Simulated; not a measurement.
# PbNiF5, PBE: a self-consistent calculation at fixed positions

Program: an electronic-structure code (development build), plane waves with its own PAW datasets. The cell is a crystal's, with a point defect. It was generated, and needn't be a real material.

## Input

Lengths are in Å, energies in eV and positions fractional. Keys for the starting density, mixing and convergence are left out.

```yaml
crystal:
  lattice:
    - [2.549511, 4.501453, 0.042]
    - [-2.579238, 4.518617, 0.009892]
    - [0.038668, -2.979851, 4.521357]
  atoms:
    - { symbol: Pb, position: [0.49514, 0.479709, 0.503725] }
    - { symbol: Ni, position: [0.982199, 0.030203, 0.015133] }
    - { symbol: F, position: [0.194438, 0.64808, 0.757134] }
    - { symbol: F, position: [0.602607, 0.906011, 0.76195] }
    - { symbol: F, position: [0.781517, 0.354431, 0.246402] }
    - { symbol: F, position: [0.102411, 0.750338, 0.25728] }
    - { symbol: F, position: [0.385208, 0.132581, 0.271118] }
kpoints:
  mp_grid: { grid: [4, 4, 4], shift: [0.0, 0.5, 0.5] }
magnetization:
  spin_polarized: false
scf:
  occupations: { method: fermi_dirac }
hamiltonian:
  pseudopotentials: { kind: paw }
  xc: pbe
total_charge: -1
basis:
  ecutwfc: 420
```

## Result

- Free energy: -21778.8081 eV per cell, -3111.2583 eV per atom (its zero depends on the PAW datasets)
- Energy extrapolated to zero smearing: -21778.7531 eV per cell
- Valence electrons: 68
- k-points at the start of the run: 32
- Spin: not polarised

Electrons near each atom are the smooth valence density's integral over a sphere (radii in Å: Pb 1.40, Ni 1.38, F 0.96). The spheres may overlap, only waves up to 11 Å⁻¹ are summed, and the values aren't ionic charges.

| Atom | Electrons |
|---|---|
| Pb 1 | 12.65 |
| Ni 2 | 18.32 |
| F 3 | 6.76 |
| F 4 | 6.72 |
| F 5 | 6.84 |
| F 6 | 6.76 |
| F 7 | 6.86 |

Long-wave Fourier components of the smooth valence density, as its integral over the cell times exp(-iG·r), in electrons:

| h k l | d, Å | Re | Im |
|---|---|---|---|
| 0 0 1 | 4.538 | 5.13 | -7.39 |
| 1 1 -1 | 4.266 | 10.7 | 2.83 |
| 1 0 0 | 4.247 | 4.14 | -2.31 |
| 0 1 0 | 4.241 | 7.19 | 1.07 |
| 1 1 0 | 3.780 | 22.6 | 6.53 |
| 0 1 -1 | 3.746 | 34.4 | -0.35 |
| 1 0 -1 | 3.694 | 23.0 | 8.59 |
| 1 0 1 | 2.724 | 20.0 | -2.82 |
| 1 1 -2 | 2.701 | 21.1 | -0.82 |
| 0 1 1 | 2.701 | 9.00 | -1.51 |
| 1 2 -1 | 2.601 | 8.73 | -3.74 |
| 2 1 -1 | 2.586 | 7.51 | 6.71 |
| 1 -1 0 | 2.564 | 4.21 | -2.02 |
| 1 1 1 | 2.343 | 3.09 | -6.18 |

This state isn't known to be the ground state.
